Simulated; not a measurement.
# Sc2S2, BLYP: a self-consistent calculation at fixed positions

Program: an electronic-structure code (development build), plane waves with its own PAW datasets. The cell is strained, with displaced atoms. It was generated, and needn't be a real material.

## Input

Lengths are in Å, energies in eV and positions fractional. Keys for the starting density, mixing and convergence are left out.

```yaml
crystal:
  lattice:
    - [-2.494314, 0.010368, 2.481103]
    - [2.506607, 0.002934, 2.493396]
    - [-0.007434, 5.021533, 0.013303]
  atoms:
    - { symbol: Sc, position: [0.974615, 0.996204, 0.48903] }
    - { symbol: Sc, position: [0.511839, 0.483671, 0.000466] }
    - { symbol: S, position: [0.020868, 0.999758, 0.994898] }
    - { symbol: S, position: [0.466296, 0.490858, 0.491343] }
kpoints:
  mp_grid: { grid: [5, 5, 4], shift: [0.5, 0.5, 0.0] }
magnetization:
  spin_polarized: false
scf:
  occupations: { method: fermi_dirac }
  lower_state_search: "off"
hamiltonian:
  pseudopotentials: { kind: paw }
  xc: blyp
basis:
  ecutwfc: 420
```

## Result

- Free energy: -6103.5855 eV per cell, -1525.8964 eV per atom (its zero depends on the PAW datasets)
- Energy extrapolated to zero smearing: -6103.5524 eV per cell
- Valence electrons: 34
- k-points at the start of the run: 51
- Spin: not polarised

Electrons near each atom are the smooth valence density's integral over a sphere (radii in Å: Sc 1.40, S 1.32). The spheres may overlap, only waves up to 11 Å⁻¹ are summed, and the values aren't ionic charges.

| Atom | Electrons |
|---|---|
| Sc 1 | 9.97 |
| Sc 2 | 9.97 |
| S 3 | 5.74 |
| S 4 | 5.74 |

Long-wave Fourier components of the smooth valence density, as its integral over the cell times exp(-iG·r), in electrons:

| h k l | d, Å | Re | Im |
|---|---|---|---|
| 0 0 1 | 5.021 | 0.03 | -0.74 |
| 0 1 0 | 3.535 | 0.04 | -0.78 |
| 1 0 0 | 3.518 | -0.03 | 0.53 |
| 0 1 1 | 2.893 | -7.27 | -0.83 |
| 1 0 1 | 2.889 | -7.23 | -0.51 |
| 0 1 -1 | 2.889 | -7.26 | -0.45 |
| 1 0 -1 | 2.873 | -7.32 | -0.14 |
| 0 0 2 | 2.511 | 14.5 | 1.03 |
| 1 -1 0 | 2.500 | 14.3 | -0.18 |
| 1 1 0 | 2.487 | 14.2 | 1.38 |
| 1 -1 1 | 2.241 | 0.05 | -2.24 |
| 1 -1 -1 | 2.236 | -0.07 | -1.47 |
| 1 1 1 | 2.233 | 0.21 | -1.63 |
| 1 1 -1 | 2.224 | 0.04 | -0.87 |

This state isn't known to be the ground state.
